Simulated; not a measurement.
# O8Mn2W2, RPBE: a self-consistent calculation at fixed positions

Program: an electronic-structure code (development build), plane waves with its own PAW datasets. The cell is disordered. It was generated, and needn't be a real material.

## Input

Lengths are in Å, energies in eV and positions fractional. Keys for the starting density, mixing and convergence are left out.

```yaml
crystal:
  lattice:
    - [5.404999, -0.101186, -0.402621]
    - [-0.355303, 5.291711, -0.946386]
    - [0.751515, -0.184146, 5.200612]
  atoms:
    - { symbol: O, position: [0.280323, 0.15447, 0.23088] }
    - { symbol: O, position: [0.947922, 0.714622, 0.465604] }
    - { symbol: O, position: [0.013026, 0.373268, 0.378501] }
    - { symbol: O, position: [0.672816, 0.886916, 0.446191] }
    - { symbol: O, position: [0.349744, 0.834728, 0.352549] }
    - { symbol: O, position: [0.772574, 0.540707, 0.659155] }
    - { symbol: O, position: [0.70275, 0.474961, 0.261753] }
    - { symbol: O, position: [0.041712, 0.069731, 0.473877] }
    - { symbol: Mn, position: [0.426778, 0.764097, 0.793674] }
    - { symbol: Mn, position: [0.923137, 0.2815, 0.887849] }
    - { symbol: W, position: [0.933597, 0.821447, 0.047044] }
    - { symbol: W, position: [0.430354, 0.237693, 0.671414] }
kpoints:
  mp_grid: { grid: [4, 4, 4], shift: [0.5, 0.5, 0.0] }
magnetization:
  spin_polarized: false
scf:
  occupations: { method: fermi_dirac, width: 0.0901 }
  lower_state_search: "off"
hamiltonian:
  pseudopotentials: { kind: paw }
  xc: rpbe
basis:
  ecutwfc: 420
```

## Result

- Free energy: -33118.3985 eV per cell, -2759.8665 eV per atom (its zero depends on the PAW datasets)
- Energy extrapolated to zero smearing: -33118.1874 eV per cell
- Valence electrons: 106
- k-points at the start of the run: 32
- Spin: not polarised

Electrons near each atom are the smooth valence density's integral over a sphere (radii in Å: O 0.95, Mn 1.40, W 1.40). The spheres may overlap, only waves up to 11 Å⁻¹ are summed, and the values aren't ionic charges.

| Atom | Electrons |
|---|---|
| O 1 | 5.34 |
| O 2 | 5.39 |
| O 3 | 5.31 |
| O 4 | 5.41 |
| O 5 | 5.33 |
| O 6 | 5.48 |
| O 7 | 5.34 |
| O 8 | 5.43 |
| Mn 9 | 14.03 |
| Mn 10 | 14.12 |
| W 11 | 11.79 |
| W 12 | 11.81 |

Long-wave Fourier components of the smooth valence density, as its integral over the cell times exp(-iG·r), in electrons:

| h k l | d, Å | Re | Im |
|---|---|---|---|
| 1 0 0 | 5.399 | 8.02 | 5.50 |
| 0 1 0 | 5.250 | 3.37 | 2.46 |
| 0 0 1 | 5.124 | -6.52 | 9.25 |
| 0 1 -1 | 4.135 | -4.29 | 4.25 |
| 1 -1 0 | 3.877 | -0.39 | -3.37 |
| 1 0 1 | 3.825 | 7.59 | -9.10 |
| 1 1 0 | 3.660 | -5.59 | -20.7 |
| 1 0 -1 | 3.617 | 7.43 | 14.1 |
| 1 -1 1 | 3.436 | -13.3 | -1.63 |
| 0 1 1 | 3.329 | 1.87 | -4.73 |
| 1 1 -1 | 3.149 | 3.80 | -6.97 |
| 1 -1 -1 | 2.833 | 6.15 | 13.6 |
| 1 1 1 | 2.833 | 14.7 | 2.94 |
| 2 0 0 | 2.699 | 15.5 | 25.6 |

This state isn't known to be the ground state.
